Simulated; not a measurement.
# CsLi5Sn4, HSE06: a self-consistent calculation at fixed positions

Program: an electronic-structure code (development build), plane waves with its own PAW datasets. The cell is a known structure type with other elements put in, then strained and with its atoms displaced. It was generated, and needn't be a real material.

## Input

Lengths are in Å, energies in eV and positions fractional. Keys for the starting density, mixing and convergence are left out.

```yaml
crystal:
  lattice:
    - [5.063336, 0.091895, 0.20816]
    - [-2.452085, 4.265617, -0.077946]
    - [-2.037849, 1.458983, 11.17808]
  atoms:
    - { symbol: Cs, position: [0.508311, 0.526104, 0.488278] }
    - { symbol: Li, position: [0.599569, 0.441914, 0.76167] }
    - { symbol: Li, position: [0.908327, 0.043913, 0.82962] }
    - { symbol: Sn, position: [0.739158, 0.235651, 0.299018] }
    - { symbol: Sn, position: [0.682441, 0.352505, 0.032815] }
    - { symbol: Li, position: [0.848191, 0.125092, 0.558088] }
    - { symbol: Sn, position: [0.236229, 0.770373, 0.665794] }
    - { symbol: Li, position: [0.070228, 0.946436, 0.176065] }
    - { symbol: Sn, position: [0.29512, 0.667354, 0.94189] }
    - { symbol: Li, position: [0.171038, 0.902895, 0.414904] }
kpoints:
  mp_grid: { grid: [3, 3, 1], shift: [0, 0, 0] }
magnetization:
  spin_polarized: false
scf:
  occupations: { method: fermi_dirac }
hamiltonian:
  pseudopotentials: { kind: paw }
  xc: hse06
basis:
  ecutwfc: 420
```

## Result

The hybrid ran on the mesh above. Its free energy and density were then corrected to a 4×4×2 mesh, by adding the change that a PBE run showed between the two meshes.

- Free energy: -30813.1087 eV per cell, -3081.3109 eV per atom (its zero depends on the PAW datasets)
- Valence electrons: 80
- k-points at the start of the run: 5
- Spin: not polarised

Electrons near each atom are the smooth valence density's integral over a sphere (radii in Å: Cs 1.40, Li 1.40, Sn 1.40). The spheres may overlap, only waves up to 11 Å⁻¹ are summed, and the values aren't ionic charges.

| Atom | Electrons |
|---|---|
| Cs 1 | 6.80 |
| Li 2 | 2.53 |
| Li 3 | 2.44 |
| Sn 4 | 12.20 |
| Sn 5 | 12.16 |
| Li 6 | 2.61 |
| Sn 7 | 12.27 |
| Li 8 | 2.42 |
| Sn 9 | 12.14 |
| Li 10 | 2.66 |

Long-wave Fourier components of the smooth valence density, as its integral over the cell times exp(-iG·r), in electrons:

| h k l | d, Å | Re | Im |
|---|---|---|---|
| 0 0 1 | 11.244 | 4.25 | 2.56 |
| 0 0 2 | 5.622 | 7.89 | 1.50 |
| 1 0 0 | 4.432 | -7.92 | 1.12 |
| 0 1 0 | 4.269 | -8.60 | 0.61 |
| 1 -1 0 | 4.223 | -24.3 | -4.78 |
| 1 -1 -1 | 4.221 | -0.94 | -1.84 |
| 1 0 -1 | 4.202 | -22.1 | 2.35 |
| 0 1 1 | 4.185 | -28.6 | -4.54 |
| 1 0 1 | 4.049 | 16.4 | 1.71 |
| 0 1 -1 | 3.822 | 11.2 | 0.17 |
| 0 0 3 | 3.748 | 20.4 | 6.09 |
| 1 -1 1 | 3.731 | -10.2 | -1.15 |
| 1 -1 -2 | 3.727 | 13.2 | 0.10 |
| 0 1 2 | 3.648 | -8.25 | 1.35 |

This state isn't known to be the ground state.
